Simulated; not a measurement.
# Y4Tl2, PBE with spin-orbit coupling: a self-consistent calculation at fixed positions

Program: an electronic-structure code (development build), plane waves with its own PAW datasets. The cell is a known structure type with other elements put in, at an estimated volume. It was generated, and needn't be a real material.

## Input

Lengths are in Å, energies in eV and positions fractional. Keys for the starting density, mixing and convergence are left out.

```yaml
crystal:
  lattice:
    - [5.375804, 0.0, 0.0]
    - [-2.687902, 4.655586, 0.0]
    - [0.0, 0.0, 6.70748]
  atoms:
    - { symbol: "Y", position: [0.0, 0.0, 0.0] }
    - { symbol: "Y", position: [0.0, 0.0, 0.5] }
    - { symbol: Tl, position: [0.3333, 0.6667, 0.25] }
    - { symbol: Tl, position: [0.6666, 0.3333, 0.75] }
    - { symbol: "Y", position: [0.3333, 0.6667, 0.75] }
    - { symbol: "Y", position: [0.6666, 0.3333, 0.25] }
kpoints:
  mp_grid: { grid: [4, 4, 3], shift: [0.0, 0.0, 0.5] }
magnetization:
  noncollinear: true
  spin_orbit: true
scf:
  occupations: { method: gaussian, width: 0.1613 }
hamiltonian:
  pseudopotentials: { kind: paw_fr }
  xc: pbe
basis:
  ecutwfc: 420
```

## Result

- Free energy: -38359.6201 eV per cell, -6393.2700 eV per atom (its zero depends on the PAW datasets)
- Energy extrapolated to zero smearing: -38359.5719 eV per cell
- Valence electrons: 70
- k-points at the start of the run: 14
- Spin: spinor wavefunctions, with every site's spin moment under 0.01 μB

Electrons near each atom are the smooth valence density's integral over a sphere (radii in Å: Y 1.40, Tl 1.40). The spheres may overlap, only waves up to 11 Å⁻¹ are summed, and the values aren't ionic charges.

| Atom | Electrons |
|---|---|
| Y 1 | 8.87 |
| Y 2 | 8.87 |
| Tl 3 | 11.46 |
| Tl 4 | 11.46 |
| Y 5 | 8.86 |
| Y 6 | 8.86 |

Long-wave Fourier components of the smooth valence density, as its integral over the cell times exp(-iG·r), in electrons:

| h k l | d, Å | Re | Im |
|---|---|---|---|
| 0 1 0 | 4.656 | -2.13 | 0.00 |
| 1 0 0 | 4.656 | -2.14 | -0.01 |
| 1 -1 0 | 4.656 | -2.14 | -0.01 |
| 0 1 1 | 3.825 | 3.58 | 0.00 |
| 0 1 -1 | 3.825 | -3.58 | 0.00 |
| 1 0 1 | 3.825 | -3.58 | 0.00 |
| 1 0 -1 | 3.825 | 3.58 | 0.00 |
| 1 -1 1 | 3.825 | 3.58 | 0.00 |
| 1 -1 -1 | 3.825 | -3.58 | 0.00 |
| 0 0 2 | 3.354 | -15.7 | 0.00 |
| 0 1 2 | 2.721 | 19.9 | 0.00 |
| 0 1 -2 | 2.721 | 19.9 | 0.00 |
| 1 0 2 | 2.721 | 19.9 | 0.00 |
| 1 0 -2 | 2.721 | 19.9 | 0.00 |

This state isn't known to be the ground state.
